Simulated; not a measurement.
# Ca16S15P, PBE: a self-consistent calculation at fixed positions

Program: an electronic-structure code (development build), plane waves with its own PAW datasets. The cell is a crystal's, with a point defect. It was generated, and needn't be a real material.

## Input

Lengths are in Å, energies in eV and positions fractional. Keys for the starting density, mixing and convergence are left out.

```yaml
crystal:
  lattice:
    - [-5.66184021, 5.66184021, 5.66184021]
    - [5.66184021, -5.66184021, 5.66184021]
    - [5.66184021, 5.66184021, -5.66184021]
  atoms:
    - { symbol: Ca, position: [0.0, 0.0, 0.0] }
    - { symbol: Ca, position: [0.0, 0.25, 0.75] }
    - { symbol: Ca, position: [0.0, 0.5, 0.5] }
    - { symbol: Ca, position: [0.0, 0.75, 0.25] }
    - { symbol: Ca, position: [0.25, 0.0, 0.75] }
    - { symbol: Ca, position: [0.25, 0.25, 0.5] }
    - { symbol: Ca, position: [0.25, 0.5, 0.25] }
    - { symbol: Ca, position: [0.25, 0.75, 0.0] }
    - { symbol: Ca, position: [0.5, 0.0, 0.5] }
    - { symbol: Ca, position: [0.5, 0.25, 0.25] }
    - { symbol: Ca, position: [0.5, 0.5, 0.0] }
    - { symbol: Ca, position: [0.5, 0.75, 0.75] }
    - { symbol: Ca, position: [0.75, 0.0, 0.25] }
    - { symbol: Ca, position: [0.75, 0.25, 0.0] }
    - { symbol: Ca, position: [0.75, 0.5, 0.75] }
    - { symbol: Ca, position: [0.75, 0.75, 0.5] }
    - { symbol: S, position: [0.5, 0.5, 0.5] }
    - { symbol: S, position: [0.5, 0.75, 0.25] }
    - { symbol: S, position: [0.5, 0.0, 0.0] }
    - { symbol: S, position: [0.5, 0.25, 0.75] }
    - { symbol: S, position: [0.75, 0.5, 0.25] }
    - { symbol: S, position: [0.75, 0.75, 0.0] }
    - { symbol: S, position: [0.75, 0.0, 0.75] }
    - { symbol: S, position: [0.75, 0.25, 0.5] }
    - { symbol: S, position: [0.0, 0.5, 0.0] }
    - { symbol: S, position: [0.0, 0.75, 0.75] }
    - { symbol: S, position: [0.0, 0.0, 0.5] }
    - { symbol: S, position: [0.0, 0.25, 0.25] }
    - { symbol: S, position: [0.25, 0.5, 0.75] }
    - { symbol: S, position: [0.25, 0.75, 0.5] }
    - { symbol: S, position: [0.25, 0.0, 0.25] }
    - { symbol: P, position: [0.25, 0.25, 0.0], spin: 1.0 }
kpoints:
  mp_grid: { grid: [3, 3, 3], shift: [0.0, 0.0, 0.0] }
magnetization:
  spin_polarized: true
scf:
  occupations: { method: fermi_dirac, width: 0.026 }
hamiltonian:
  pseudopotentials: { kind: paw }
  xc: pbe
basis:
  ecutwfc: 420
```

## Result

- Free energy: -43422.2198 eV per cell, -1356.9444 eV per atom (its zero depends on the PAW datasets)
- Energy extrapolated to zero smearing: -43422.2063 eV per cell
- Valence electrons: 255
- k-points at the start of the run: 4
- Spin: collinear

Electrons near each atom are the smooth valence density's integral over a sphere (radii in Å: Ca 1.40, S 1.32, P 1.39). The spheres may overlap, only waves up to 11 Å⁻¹ are summed, and the values aren't ionic charges. The spin moments are the program's own, from other spheres that don't overlap.

| Atom | Electrons | Spin moment, μB |
|---|---|---|
| Ca 1 | 8.50 | 0.01 |
| Ca 2 | 8.50 | 0.01 |
| Ca 3 | 8.48 | 0.00 |
| Ca 4 | 8.48 | 0.00 |
| Ca 5 | 8.50 | 0.01 |
| Ca 6 | 8.48 | 0.00 |
| Ca 7 | 8.50 | 0.01 |
| Ca 8 | 8.48 | 0.00 |
| Ca 9 | 8.48 | 0.00 |
| Ca 10 | 8.50 | 0.01 |
| Ca 11 | 8.50 | 0.01 |
| Ca 12 | 8.48 | 0.00 |
| Ca 13 | 8.48 | 0.00 |
| Ca 14 | 8.48 | 0.00 |
| Ca 15 | 8.48 | 0.00 |
| Ca 16 | 8.48 | 0.00 |
| S 17 | 5.41 | 0.01 |
| S 18 | 5.41 | 0.01 |
| S 19 | 5.41 | 0.01 |
| S 20 | 5.41 | 0.01 |
| S 21 | 5.41 | 0.01 |
| S 22 | 5.41 | 0.02 |
| S 23 | 5.41 | 0.01 |
| S 24 | 5.41 | 0.02 |
| S 25 | 5.41 | 0.01 |
| S 26 | 5.41 | 0.01 |
| S 27 | 5.41 | 0.01 |
| S 28 | 5.41 | 0.01 |
| S 29 | 5.41 | 0.01 |
| S 30 | 5.41 | 0.02 |
| S 31 | 5.41 | 0.01 |
| P 32 | 4.47 | 0.39 |

Long-wave Fourier components of the smooth valence density, as its integral over the cell times exp(-iG·r), in electrons:

| h k l | d, Å | Re | Im |
|---|---|---|---|
| 0 0 1 | 8.007 | -0.96 | 0.00 |
| 0 1 0 | 8.007 | 0.00 | 0.96 |
| 0 1 -1 | 8.007 | 0.00 | 0.96 |
| 1 0 0 | 8.007 | 0.00 | 0.96 |
| 1 0 -1 | 8.007 | 0.00 | 0.96 |
| 1 -1 0 | 8.007 | -0.96 | 0.00 |
| 1 1 -1 | 5.662 | 0.97 | 0.00 |
| 1 -1 1 | 5.662 | -0.97 | 0.00 |
| 1 -1 -1 | 5.662 | -0.97 | 0.00 |
| 0 1 1 | 4.623 | 0.00 | 0.97 |
| 0 1 -2 | 4.623 | 0.00 | 0.97 |
| 0 2 -1 | 4.623 | 0.97 | 0.00 |
| 1 0 1 | 4.623 | 0.00 | 0.97 |
| 1 0 -2 | 4.623 | 0.00 | 0.97 |

This state isn't known to be the ground state.
